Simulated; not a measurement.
# Bi2Sb4S8Cl2, a composed functional: a self-consistent calculation at fixed positions

Program: an electronic-structure code (development build), plane waves with its own PAW datasets. The cell is a known structure type with other elements put in, then strained and with its atoms displaced. It was generated, and needn't be a real material.

## Input

Lengths are in Å, energies in eV and positions fractional. Keys for the starting density, mixing and convergence are left out.

```yaml
crystal:
  lattice:
    - [0.051798, 3.890684, 0.10649]
    - [10.336836, -1.811698, 0.041587]
    - [-4.858445, 1.602635, -10.379747]
  atoms:
    - { symbol: Bi, position: [0.178863, 0.874745, 0.558665] }
    - { symbol: Bi, position: [0.829592, 0.114148, 0.448479] }
    - { symbol: Sb, position: [0.460529, 0.680237, 0.773378] }
    - { symbol: Sb, position: [0.549182, 0.310007, 0.21533] }
    - { symbol: Sb, position: [0.79903, 0.69132, 0.103909] }
    - { symbol: Sb, position: [0.207866, 0.307083, 0.906396] }
    - { symbol: S, position: [0.15902, 0.501438, 0.137358] }
    - { symbol: S, position: [0.854316, 0.508477, 0.866279] }
    - { symbol: S, position: [0.40804, 0.820337, 0.025762] }
    - { symbol: S, position: [0.585911, 0.179752, 0.993546] }
    - { symbol: S, position: [0.005743, 0.85588, 0.772734] }
    - { symbol: S, position: [0.965413, 0.141196, 0.216789] }
    - { symbol: Cl, position: [0.572943, 0.668717, 0.460872] }
    - { symbol: Cl, position: [0.381105, 0.318986, 0.529202] }
    - { symbol: S, position: [0.264232, 0.914621, 0.34639] }
    - { symbol: S, position: [0.70614, 0.060781, 0.637279] }
kpoints:
  mp_grid: { grid: [5, 2, 2], shift: [0.0, 0.0, 0.5] }
magnetization:
  spin_polarized: false
scf:
  occupations: { method: fermi_dirac }
  lower_state_search: "off"
hamiltonian:
  pseudopotentials: { kind: paw }
  xc: { exchange: r2scan, correlation: pbe }
basis:
  ecutwfc: 500
```

## Result

- Free energy: -60233.4250 eV per cell, -3764.5891 eV per atom (its zero depends on the PAW datasets)
- Energy extrapolated to zero smearing: -60233.4247 eV per cell
- Valence electrons: 152
- k-points at the start of the run: 10
- Spin: not polarised

Electrons near each atom are the smooth valence density's integral over a sphere (radii in Å: Bi 1.40, Sb 1.40, S 1.32, Cl 1.28). The spheres may overlap, only waves up to 11 Å⁻¹ are summed, and the values aren't ionic charges.

| Atom | Electrons |
|---|---|
| Bi 1 | 12.76 |
| Bi 2 | 12.72 |
| Sb 3 | 12.76 |
| Sb 4 | 12.96 |
| Sb 5 | 12.78 |
| Sb 6 | 12.75 |
| S 7 | 5.27 |
| S 8 | 5.24 |
| S 9 | 5.23 |
| S 10 | 5.37 |
| S 11 | 5.32 |
| S 12 | 5.28 |
| Cl 13 | 6.26 |
| Cl 14 | 6.26 |
| S 15 | 5.38 |
| S 16 | 5.52 |

Long-wave Fourier components of the smooth valence density, as its integral over the cell times exp(-iG·r), in electrons:

| h k l | d, Å | Re | Im |
|---|---|---|---|
| 0 0 1 | 10.376 | 2.47 | -1.49 |
| 0 1 0 | 9.345 | 3.68 | 1.27 |
| 0 1 -1 | 9.193 | -12.8 | -1.76 |
| 0 1 1 | 5.808 | -42.5 | -2.07 |
| 0 1 -2 | 5.699 | -2.20 | -1.73 |
| 0 0 2 | 5.188 | 10.2 | -4.07 |
| 0 2 -1 | 5.179 | -12.1 | -1.56 |
| 0 2 0 | 4.673 | -31.0 | -1.20 |
| 0 2 -2 | 4.596 | -2.43 | -1.74 |
| 0 1 2 | 3.880 | 23.4 | -3.62 |
| 1 0 0 | 3.839 | -8.90 | -0.60 |
| 0 1 -3 | 3.826 | -20.8 | 0.25 |
| 1 -1 1 | 3.765 | -8.23 | -0.93 |
| 1 -1 0 | 3.718 | 11.2 | 0.72 |

This state isn't known to be the ground state.
